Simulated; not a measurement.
# AgBa2Sb2, a composed functional: a self-consistent calculation at fixed positions

Program: an electronic-structure code (development build), plane waves with its own PAW datasets. The cell is a known structure type with other elements put in, then strained and with its atoms displaced. It was generated, and needn't be a real material.

## Input

Lengths are in Å, energies in eV and positions fractional. Keys for the starting density, mixing and convergence are left out.

```yaml
crystal:
  lattice:
    - [-2.484632, 3.679683, 4.88677]
    - [4.809432, 0.128018, -0.176948]
    - [2.689557, 3.834071, -4.907248]
  atoms:
    - { symbol: Ag, position: [0.039367, 0.023457, 0.976967] }
    - { symbol: Ba, position: [0.67012, 0.141673, 0.311804] }
    - { symbol: Ba, position: [0.256346, 0.752883, 0.741447] }
    - { symbol: Sb, position: [0.599926, 0.500931, 0.651835] }
    - { symbol: Sb, position: [0.319187, 0.495494, 0.272547] }
kpoints:
  mp_grid: { grid: [3, 4, 3], shift: [0.0, 0.5, 0.0] }
magnetization:
  spin_polarized: false
scf:
  occupations: { method: gaussian, width: 0.2121 }
  lower_state_search: "off"
hamiltonian:
  pseudopotentials: { kind: paw }
  xc:
    exchange: { pbe: { weight: 1.0, kappa: 0.543, mu: 0.1047 } }
    correlation: pbe
basis:
  ecutwfc: 420
```

## Result

- Free energy: -31914.2141 eV per cell, -6382.8428 eV per atom (its zero depends on the PAW datasets)
- Energy extrapolated to zero smearing: -31914.1827 eV per cell
- Valence electrons: 69
- k-points at the start of the run: 18
- Spin: not polarised

Electrons near each atom are the smooth valence density's integral over a sphere (radii in Å: Ag 1.40, Ba 1.40, Sb 1.40). The spheres may overlap, only waves up to 11 Å⁻¹ are summed, and the values aren't ionic charges.

| Atom | Electrons |
|---|---|
| Ag 1 | 17.91 |
| Ba 2 | 7.46 |
| Ba 3 | 7.41 |
| Sb 4 | 13.31 |
| Sb 5 | 13.29 |

Long-wave Fourier components of the smooth valence density, as its integral over the cell times exp(-iG·r), in electrons:

| h k l | d, Å | Re | Im |
|---|---|---|---|
| 0 0 1 | 5.919 | 4.43 | 0.80 |
| 1 0 0 | 5.905 | -3.23 | -9.16 |
| 1 0 -1 | 4.799 | 27.5 | -10.1 |
| 1 -1 -1 | 4.422 | -5.05 | -3.83 |
| 0 1 0 | 4.167 | -3.68 | -1.30 |
| 0 1 1 | 4.142 | 12.2 | 0.15 |
| 1 -1 0 | 3.946 | 18.3 | 2.94 |
| 1 0 1 | 3.753 | 15.0 | -5.72 |
| 1 -1 -2 | 3.243 | 20.4 | -3.60 |
| 2 -1 -1 | 3.141 | 33.2 | -0.16 |
| 1 1 0 | 3.038 | 27.3 | 0.96 |
| 0 1 -1 | 2.962 | 23.5 | -2.57 |
| 0 0 2 | 2.960 | -5.13 | -0.34 |
| 2 0 0 | 2.953 | 2.97 | -10.1 |

This state isn't known to be the ground state.
